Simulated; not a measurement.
# Cd4F8, PBE: a self-consistent calculation at fixed positions

Program: an electronic-structure code (development build), plane waves with its own PAW datasets. The cell is a known structure type with other elements put in, then strained and with its atoms displaced. It was generated, and needn't be a real material.

## Input

Lengths are in Å, energies in eV and positions fractional. Keys for the starting density, mixing and convergence are left out.

```yaml
crystal:
  lattice:
    - [0.066767, 5.809023, 0.129946]
    - [5.483328, 0.066767, -0.018568]
    - [2.79303, 2.812046, -5.07136]
  atoms:
    - { symbol: Cd, position: [0.247357, 0.263844, 0.455401] }
    - { symbol: Cd, position: [0.778294, 0.765052, 0.481608] }
    - { symbol: Cd, position: [0.491676, 0.016881, 0.995141] }
    - { symbol: Cd, position: [0.026407, 0.494025, 0.96955] }
    - { symbol: F, position: [0.81524, 0.313362, 0.744456] }
    - { symbol: F, position: [0.274802, 0.446731, 0.759435] }
    - { symbol: F, position: [0.438386, 0.932594, 0.721586] }
    - { symbol: F, position: [0.970131, 0.825913, 0.754069] }
    - { symbol: F, position: [0.668921, 0.554724, 0.235165] }
    - { symbol: F, position: [0.202565, 0.672673, 0.267795] }
    - { symbol: F, position: [0.042102, 0.164147, 0.272221] }
    - { symbol: F, position: [0.527887, 0.035032, 0.261167] }
kpoints:
  mp_grid: { grid: [4, 4, 4], shift: [0.0, 0.5, 0.5] }
magnetization:
  spin_polarized: false
scf:
  occupations: { method: fermi_dirac }
  lower_state_search: "off"
hamiltonian:
  pseudopotentials: { kind: paw }
  xc: pbe
basis:
  ecutwfc: 420
```

## Result

- Free energy: -39481.7681 eV per cell, -3290.1473 eV per atom (its zero depends on the PAW datasets)
- Energy extrapolated to zero smearing: -39481.7675 eV per cell
- Valence electrons: 136
- k-points at the start of the run: 32
- Spin: not polarised

Electrons near each atom are the smooth valence density's integral over a sphere (radii in Å: Cd 1.40, F 0.96). The spheres may overlap, only waves up to 11 Å⁻¹ are summed, and the values aren't ionic charges.

| Atom | Electrons |
|---|---|
| Cd 1 | 18.56 |
| Cd 2 | 18.40 |
| Cd 3 | 19.22 |
| Cd 4 | 20.34 |
| F 5 | 6.72 |
| F 6 | 7.03 |
| F 7 | 6.68 |
| F 8 | 6.79 |
| F 9 | 6.67 |
| F 10 | 6.75 |
| F 11 | 6.76 |
| F 12 | 6.79 |

Long-wave Fourier components of the smooth valence density, as its integral over the cell times exp(-iG·r), in electrons:

| h k l | d, Å | Re | Im |
|---|---|---|---|
| 1 0 0 | 5.154 | 3.60 | -6.76 |
| 0 0 1 | 5.123 | -1.85 | -2.83 |
| 1 0 1 | 4.950 | -5.11 | 3.14 |
| 0 1 1 | 4.849 | -4.19 | -5.41 |
| 0 1 0 | 4.818 | 0.80 | -1.15 |
| 1 1 1 | 4.033 | -8.72 | 0.65 |
| 1 -1 0 | 3.938 | -8.52 | 2.93 |
| 1 1 0 | 3.212 | -53.4 | 5.22 |
| 1 -1 -1 | 3.180 | -51.9 | 10.1 |
| 1 1 2 | 3.128 | -58.4 | -6.43 |
| 1 -1 1 | 3.067 | -50.9 | -10.9 |
| 1 0 -1 | 3.006 | -1.59 | -6.77 |
| 0 1 2 | 2.909 | 6.10 | -5.77 |
| 2 0 1 | 2.901 | 26.3 | -1.77 |

This state isn't known to be the ground state.
